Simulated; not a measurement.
# Cu2Ge2Sm2, a composed functional: a self-consistent calculation at fixed positions

Program: an electronic-structure code (development build), plane waves with its own PAW datasets. The cell is a known structure type with other elements put in, at an estimated volume. It was generated, and needn't be a real material.

## Input

Lengths are in Å, energies in eV and positions fractional. Keys for the starting density, mixing and convergence are left out.

```yaml
crystal:
  lattice:
    - [4.279094, 0.0, 0.0]
    - [-2.139547, 3.705808, 0.0]
    - [0.0, 0.0, 7.841428]
  atoms:
    - { symbol: Cu, position: [0.3333, 0.6667, 0.25] }
    - { symbol: Cu, position: [0.6666, 0.3333, 0.75] }
    - { symbol: Ge, position: [0.3333, 0.6667, 0.75] }
    - { symbol: Ge, position: [0.6666, 0.3333, 0.25] }
    - { symbol: Sm, position: [0.0, 0.0, 0.0] }
    - { symbol: Sm, position: [0.0, 0.0, 0.5] }
kpoints:
  mp_grid: { grid: [5, 5, 3], shift: [0.0, 0.0, 0.0] }
magnetization:
  spin_polarized: false
scf:
  occupations: { method: fermi_dirac }
  lower_state_search: standard
hamiltonian:
  pseudopotentials: { kind: paw }
  xc: { exchange: r2scan, correlation: pbe }
basis:
  ecutwfc: 500
```

## Result

- Free energy: -38374.2615 eV per cell, -6395.7103 eV per atom (its zero depends on the PAW datasets)
- Energy extrapolated to zero smearing: -38374.0762 eV per cell
- Valence electrons: 98
- k-points at the start of the run: 18
- Spin: not polarised

Electrons near each atom are the smooth valence density's integral over a sphere (radii in Å: Cu 1.40, Ge 1.40, Sm 1.40). The spheres may overlap, only waves up to 11 Å⁻¹ are summed, and the values aren't ionic charges.

| Atom | Electrons |
|---|---|
| Cu 1 | 18.62 |
| Cu 2 | 18.62 |
| Ge 3 | 13.14 |
| Ge 4 | 13.14 |
| Sm 5 | 13.71 |
| Sm 6 | 13.71 |

Long-wave Fourier components of the smooth valence density, as the integral over the cell of the density times exp(-iG·r), in electrons:

| h k l | d, Å | Re | Im |
|---|---|---|---|
| 0 0 2 | 3.921 | -33.0 | 0.00 |
| 0 1 0 | 3.706 | -6.08 | 0.00 |
| 1 0 0 | 3.706 | -6.10 | -0.01 |
| 1 -1 0 | 3.706 | -6.10 | -0.01 |
| 0 1 1 | 3.350 | 8.52 | 0.00 |
| 0 1 -1 | 3.350 | -8.52 | 0.00 |
| 1 0 1 | 3.350 | -8.51 | 0.00 |
| 1 0 -1 | 3.350 | 8.51 | 0.00 |
| 1 -1 1 | 3.350 | 8.51 | 0.00 |
| 1 -1 -1 | 3.350 | -8.51 | 0.00 |
| 0 1 2 | 2.693 | 38.4 | 0.00 |
| 0 1 -2 | 2.693 | 38.4 | 0.00 |
| 1 0 2 | 2.693 | 38.4 | 0.01 |
| 1 0 -2 | 2.693 | 38.4 | 0.01 |

This state isn't known to be the ground state. Spin polarisation was switched off, and a magnetic state may lie much lower.
